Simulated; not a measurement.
# HfC3O3, PBE: a self-consistent calculation at fixed positions

Program: an electronic-structure code (development build), plane waves with its own PAW datasets. The system is an isolated atom, molecule or cluster in a periodic box.

## Input

Lengths are in Å, energies in eV and positions fractional. Keys for the starting density, mixing and convergence are left out.

```yaml
crystal:
  lattice:
    - [12.482835, 0.0, 0.0]
    - [0.0, 15.024061, 0.0]
    - [0.0, 0.0, 15.727781]
  atoms:
    - { symbol: Hf, position: [0.488798676, 0.526307581, 0.472241693] }
    - { symbol: C, position: [0.567687585, 0.394895311, 0.43351612] }
    - { symbol: O, position: [0.608629626, 0.325172526, 0.416428564] }
    - { symbol: C, position: [0.411766223, 0.628555958, 0.36404674] }
    - { symbol: O, position: [0.391370374, 0.674827474, 0.310623076] }
    - { symbol: C, position: [0.451063839, 0.571418046, 0.614330157] }
    - { symbol: O, position: [0.440974763, 0.577350701, 0.689376924] }
kpoints:
  mp_grid: { grid: [1, 1, 1], shift: [0.0, 0.0, 0.0] }
magnetization:
  spin_polarized: false
scf:
  occupations: { method: gaussian, width: 0.1322 }
  lower_state_search: "off"
hamiltonian:
  pseudopotentials: { kind: paw }
  xc: pbe
basis:
  ecutwfc: 420
```

## Result

- Free energy: -18167.4382 eV per cell, -2595.3483 eV per atom (its zero depends on the PAW datasets)
- Energy extrapolated to zero smearing: -18167.3401 eV per cell
- Valence electrons: 56
- k-points at the start of the run: 1
- Spin: not polarised

Electrons near each atom are the smooth valence density's integral over a sphere (radii in Å: Hf 1.40, C 1.06, O 0.95). The spheres may overlap, only waves up to 11 Å⁻¹ are summed, and the values aren't ionic charges.

| Atom | Electrons |
|---|---|
| Hf 1 | 23.83 |
| C 2 | 4.56 |
| O 3 | 5.88 |
| C 4 | 4.90 |
| O 5 | 6.02 |
| C 6 | 4.56 |
| O 7 | 5.89 |

Long-wave Fourier components of the smooth valence density, as its integral over the cell times exp(-iG·r), in electrons:

| h k l | d, Å | Re | Im |
|---|---|---|---|
| 0 0 1 | 15.728 | -43.6 | -9.32 |
| 0 1 0 | 15.024 | -44.9 | 8.99 |
| 1 0 0 | 12.483 | -50.2 | -5.56 |
| 0 1 1 | 10.864 | 36.7 | 0.85 |
| 0 1 -1 | 10.864 | 36.0 | -7.44 |
| 1 0 1 | 9.777 | 39.8 | 8.53 |
| 1 0 -1 | 9.777 | 39.7 | -5.67 |
| 1 1 0 | 9.601 | 52.1 | -3.51 |
| 1 -1 0 | 9.601 | 30.5 | 13.1 |
| 1 1 1 | 8.195 | -41.5 | -6.64 |
| 1 1 -1 | 8.195 | -40.0 | 9.58 |
| 1 -1 1 | 8.195 | -28.1 | -3.96 |
| 1 -1 -1 | 8.195 | -26.0 | -7.34 |
| 0 0 2 | 7.864 | 19.5 | 15.9 |

This state isn't known to be the ground state.
